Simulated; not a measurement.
# Pt4As8, r2SCAN: a self-consistent calculation at fixed positions

Program: an electronic-structure code (development build), plane waves with its own PAW datasets. The cell is strained, with displaced atoms. It was generated, and needn't be a real material.

## Input

Lengths are in Å, energies in eV and positions fractional. Keys for the starting density, mixing and convergence are left out.

```yaml
crystal:
  lattice:
    - [6.001389, 0.003764, 0.000789]
    - [0.003764, 5.99241, 0.002838]
    - [0.000789, 0.002838, 6.015333]
  atoms:
    - { symbol: Pt, position: [0.015287, 0.997085, 0.997301] }
    - { symbol: Pt, position: [0.503842, 0.000928, 0.500502] }
    - { symbol: Pt, position: [0.500198, 0.503333, 0.000575] }
    - { symbol: Pt, position: [0.00276, 0.488517, 0.497482] }
    - { symbol: As, position: [0.386802, 0.376575, 0.380101] }
    - { symbol: As, position: [0.116999, 0.616322, 0.884481] }
    - { symbol: As, position: [0.884919, 0.123397, 0.607994] }
    - { symbol: As, position: [0.616045, 0.884156, 0.113053] }
    - { symbol: As, position: [0.613007, 0.609906, 0.617169] }
    - { symbol: As, position: [0.887761, 0.38622, 0.114244] }
    - { symbol: As, position: [0.112219, 0.878526, 0.383735] }
    - { symbol: As, position: [0.378301, 0.119863, 0.880933] }
kpoints:
  mp_grid: { grid: [3, 3, 3], shift: [0.0, 0.0, 0.0] }
magnetization:
  spin_polarized: false
scf:
  occupations: { method: fermi_dirac, width: 0.1023 }
  lower_state_search: "off"
hamiltonian:
  pseudopotentials: { kind: paw }
  xc: r2scan
basis:
  ecutwfc: 500
```

## Result

- Free energy: -89070.5826 eV per cell, -7422.5485 eV per atom (its zero depends on the PAW datasets)
- Energy extrapolated to zero smearing: -89070.5727 eV per cell
- Valence electrons: 192
- k-points at the start of the run: 14
- Spin: not polarised

Electrons near each atom are the smooth valence density's integral over a sphere (radii in Å: Pt 1.40, As 1.40). The spheres may overlap, only waves up to 11 Å⁻¹ are summed, and the values aren't ionic charges.

| Atom | Electrons |
|---|---|
| Pt 1 | 17.26 |
| Pt 2 | 17.24 |
| Pt 3 | 17.27 |
| Pt 4 | 17.29 |
| As 5 | 14.32 |
| As 6 | 14.33 |
| As 7 | 14.34 |
| As 8 | 14.24 |
| As 9 | 14.27 |
| As 10 | 14.29 |
| As 11 | 14.26 |
| As 12 | 14.34 |

Long-wave Fourier components of the smooth valence density, as the integral over the cell of the density times exp(-iG·r), in electrons:

| h k l | d, Å | Re | Im |
|---|---|---|---|
| 0 0 1 | 6.015 | -0.02 | -0.23 |
| 1 0 0 | 6.001 | 0.34 | -1.86 |
| 0 1 0 | 5.992 | -0.89 | -1.64 |
| 1 0 1 | 4.249 | 0.46 | -2.54 |
| 1 0 -1 | 4.248 | -0.64 | -1.58 |
| 0 1 1 | 4.247 | -0.15 | 2.48 |
| 0 1 -1 | 4.243 | -0.57 | 2.61 |
| 1 1 0 | 4.243 | -0.07 | -1.58 |
| 1 -1 0 | 4.238 | 0.04 | -0.67 |
| 1 1 1 | 3.469 | 13.0 | -0.48 |
| 1 1 -1 | 3.466 | 10.5 | -1.51 |
| 1 -1 -1 | 3.465 | 13.3 | -2.14 |
| 1 -1 1 | 3.464 | 13.6 | -1.54 |
| 0 0 2 | 3.008 | 53.3 | 0.87 |

This state isn't known to be the ground state.
